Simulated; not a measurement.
# N4H2Be2, r2SCANh: a self-consistent calculation at fixed positions

Program: an electronic-structure code (development build), plane waves with its own PAW datasets. The cell is a known structure type with other elements put in, at an estimated volume. It was generated, and needn't be a real material.

## Input

Lengths are in Å, energies in eV and positions fractional. Keys for the starting density, mixing and convergence are left out.

```yaml
crystal:
  lattice:
    - [4.770199, 0.0, 0.0]
    - [0.0, 4.240612, 0.0]
    - [0.0, 0.0, 2.900492]
  atoms:
    - { symbol: "N", position: [0.616, 0.991, 0.0] }
    - { symbol: "N", position: [0.116, 0.009, 0.5] }
    - { symbol: H, position: [0.492, 0.178, 0.0] }
    - { symbol: H, position: [0.992, 0.822, 0.5] }
    - { symbol: Be, position: [0.0, 0.25, 0.0] }
    - { symbol: Be, position: [0.5, 0.75, 0.5] }
    - { symbol: "N", position: [0.306, 0.486, 0.0] }
    - { symbol: "N", position: [0.806, 0.514, 0.5] }
kpoints:
  mp_grid: { grid: [3, 3, 4], shift: [0, 0, 0] }
magnetization:
  spin_polarized: false
scf:
  occupations: { method: fermi_dirac }
hamiltonian:
  pseudopotentials: { kind: paw }
  xc: r2scanh
basis:
  ecutwfc: 500
```

## Result

The hybrid ran on the mesh above. Its free energy and density were then corrected to a 4×4×6 mesh, by adding the change that an r2SCAN run showed between the two meshes.

- Free energy: -1747.9866 eV per cell, -218.4983 eV per atom (its zero depends on the PAW datasets)
- Valence electrons: 26
- k-points at the start of the run: 12
- Spin: not polarised

Electrons near each atom are the smooth valence density's integral over a sphere (radii in Å: N 1.02, H 0.66, Be 1.31). The spheres may overlap, only waves up to 11 Å⁻¹ are summed, and the values aren't ionic charges.

| Atom | Electrons |
|---|---|
| N 1 | 4.90 |
| N 2 | 4.90 |
| H 3 | 1.05 |
| H 4 | 1.05 |
| Be 5 | 2.71 |
| Be 6 | 2.71 |
| N 7 | 4.47 |
| N 8 | 4.47 |

Long-wave Fourier components of the smooth valence density, as its integral over the cell times exp(-iG·r), in electrons:

| h k l | d, Å | Re | Im |
|---|---|---|---|
| 0 1 0 | 4.241 | 0.80 | 0.00 |
| 1 1 0 | 3.169 | -0.98 | -0.26 |
| 1 -1 0 | 3.169 | 0.98 | 0.26 |
| 1 0 1 | 2.478 | -6.43 | -1.42 |
| 1 0 -1 | 2.478 | -6.43 | -1.42 |
| 0 1 1 | 2.394 | 0.00 | -1.39 |
| 0 1 -1 | 2.394 | 0.00 | -1.39 |
| 2 0 0 | 2.385 | -1.89 | -2.07 |
| 1 1 1 | 2.140 | -2.25 | 7.06 |
| 1 1 -1 | 2.140 | -2.25 | 7.06 |
| 1 -1 1 | 2.140 | -2.25 | 7.06 |
| 1 -1 -1 | 2.140 | -2.25 | 7.06 |
| 0 2 0 | 2.120 | 8.15 | 0.00 |
| 2 1 0 | 2.079 | 4.02 | -7.00 |

This state isn't known to be the ground state.
